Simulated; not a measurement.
# V6Rh2, PBE: a self-consistent calculation at fixed positions

Program: an electronic-structure code (development build), plane waves with its own PAW datasets. The cell is strained, with displaced atoms. It was generated, and needn't be a real material.

## Input

Lengths are in Å, energies in eV and positions fractional. Keys for the starting density, mixing and convergence are left out.

```yaml
crystal:
  lattice:
    - [4.878241, -0.040167, -0.019348]
    - [-0.040167, 4.838915, -0.015615]
    - [-0.019348, -0.015615, 4.876104]
  atoms:
    - { symbol: V, position: [0.263096, 0.011804, 0.49836] }
    - { symbol: V, position: [0.505971, 0.737559, 0.007557] }
    - { symbol: V, position: [0.73392, 0.988228, 0.482026] }
    - { symbol: V, position: [0.530742, 0.25567, 0.927242] }
    - { symbol: V, position: [0.006958, 0.508159, 0.728113] }
    - { symbol: V, position: [0.019955, 0.490908, 0.24373] }
    - { symbol: Rh, position: [0.99963, 0.98464, 0.997289] }
    - { symbol: Rh, position: [0.520484, 0.491756, 0.487213] }
kpoints:
  mp_grid: { grid: [4, 4, 4], shift: [0.5, 0.0, 0.5] }
magnetization:
  spin_polarized: false
scf:
  occupations: { method: gaussian, width: 0.0594 }
  lower_state_search: "off"
hamiltonian:
  pseudopotentials: { kind: paw }
  xc: pbe
basis:
  ecutwfc: 420
```

## Result

- Free energy: -30281.8992 eV per cell, -3785.2374 eV per atom (its zero depends on the PAW datasets)
- Energy extrapolated to zero smearing: -30281.8905 eV per cell
- Valence electrons: 112
- k-points at the start of the run: 32
- Spin: not polarised

Electrons near each atom are the smooth valence density's integral over a sphere (radii in Å: V 1.40, Rh 1.40). The spheres may overlap, only waves up to 11 Å⁻¹ are summed, and the values aren't ionic charges.

| Atom | Electrons |
|---|---|
| V 1 | 12.37 |
| V 2 | 12.34 |
| V 3 | 12.41 |
| V 4 | 12.43 |
| V 5 | 12.36 |
| V 6 | 12.33 |
| Rh 7 | 16.39 |
| Rh 8 | 16.54 |

Long-wave Fourier components of the smooth valence density, as the integral over the cell of the density times exp(-iG·r), in electrons:

| h k l | d, Å | Re | Im |
|---|---|---|---|
| 1 0 0 | 4.878 | -1.74 | 2.49 |
| 0 0 1 | 4.876 | -2.06 | 1.95 |
| 0 1 0 | 4.838 | -1.29 | 0.53 |
| 1 -1 0 | 3.464 | 4.61 | -1.63 |
| 1 0 -1 | 3.462 | 7.64 | 2.85 |
| 0 1 -1 | 3.446 | 1.79 | 2.60 |
| 1 0 1 | 3.435 | 6.69 | -1.78 |
| 0 1 1 | 3.423 | 8.73 | 2.57 |
| 1 1 0 | 3.407 | 4.73 | 1.49 |
| 1 -1 -1 | 2.825 | -4.97 | 3.08 |
| 1 -1 1 | 2.822 | 7.10 | 0.55 |
| 1 1 -1 | 2.806 | 8.64 | 0.37 |
| 1 1 1 | 2.780 | 2.10 | 1.17 |
| 2 0 0 | 2.439 | 30.7 | -7.95 |

This state isn't known to be the ground state.
